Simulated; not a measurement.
# O2RbAu, PBE: a self-consistent calculation at fixed positions

Program: an electronic-structure code (development build), plane waves with its own PAW datasets. The cell is a known structure type with other elements put in, at an estimated volume. It was generated, and needn't be a real material.

## Input

Lengths are in Å, energies in eV and positions fractional. Keys for the starting density, mixing and convergence are left out.

```yaml
crystal:
  lattice:
    - [1.735046, 3.005187, 0.0]
    - [-1.735046, 3.005187, 0.0]
    - [0.0, -2.003455, 6.290249]
  atoms:
    - { symbol: O, position: [0.22, 0.22, 0.66] }
    - { symbol: O, position: [0.78, 0.78, 0.34] }
    - { symbol: Rb, position: [0.0, 0.0, 0.0] }
    - { symbol: Au, position: [0.5, 0.5, 0.5] }
kpoints:
  mp_grid: { grid: [6, 6, 3], shift: [0.0, 0.0, 0.0] }
magnetization:
  spin_polarized: false
scf:
  occupations: { method: gaussian, width: 0.0108 }
  lower_state_search: "off"
hamiltonian:
  pseudopotentials: { kind: paw }
  xc: pbe
basis:
  ecutwfc: 420
```

## Result

- Free energy: -17547.9907 eV per cell, -4386.9977 eV per atom (its zero depends on the PAW datasets)
- Energy extrapolated to zero smearing: -17547.9904 eV per cell
- Valence electrons: 40
- k-points at the start of the run: 34
- Spin: not polarised

Electrons near each atom are the smooth valence density's integral over a sphere (radii in Å: O 0.95, Rb 1.40, Au 1.40). The spheres may overlap, only waves up to 11 Å⁻¹ are summed, and the values aren't ionic charges.

| Atom | Electrons |
|---|---|
| O 1 | 5.50 |
| O 2 | 5.50 |
| Rb 3 | 7.50 |
| Au 4 | 17.74 |

Long-wave Fourier components of the smooth valence density, as the integral over the cell of the density times exp(-iG·r), in electrons:

| h k l | d, Å | Re | Im |
|---|---|---|---|
| 0 0 1 | 6.290 | -15.6 | 0.00 |
| 0 0 2 | 3.145 | 12.4 | 0.00 |
| 0 1 0 | 2.968 | -5.77 | 0.00 |
| 1 1 -1 | 2.968 | -5.77 | 0.00 |
| 1 0 0 | 2.968 | -5.77 | 0.00 |
| 0 1 -1 | 2.864 | 7.04 | 0.00 |
| 1 1 0 | 2.864 | 7.04 | 0.00 |
| 1 0 -1 | 2.864 | 7.04 | 0.00 |
| 0 1 1 | 2.535 | 18.8 | 0.00 |
| 1 1 -2 | 2.535 | 18.8 | 0.00 |
| 1 0 1 | 2.535 | 18.8 | 0.00 |
| 0 1 -2 | 2.351 | -0.42 | 0.00 |
| 1 1 1 | 2.351 | -0.42 | 0.00 |
| 1 0 -2 | 2.351 | -0.42 | 0.00 |

This state isn't known to be the ground state.
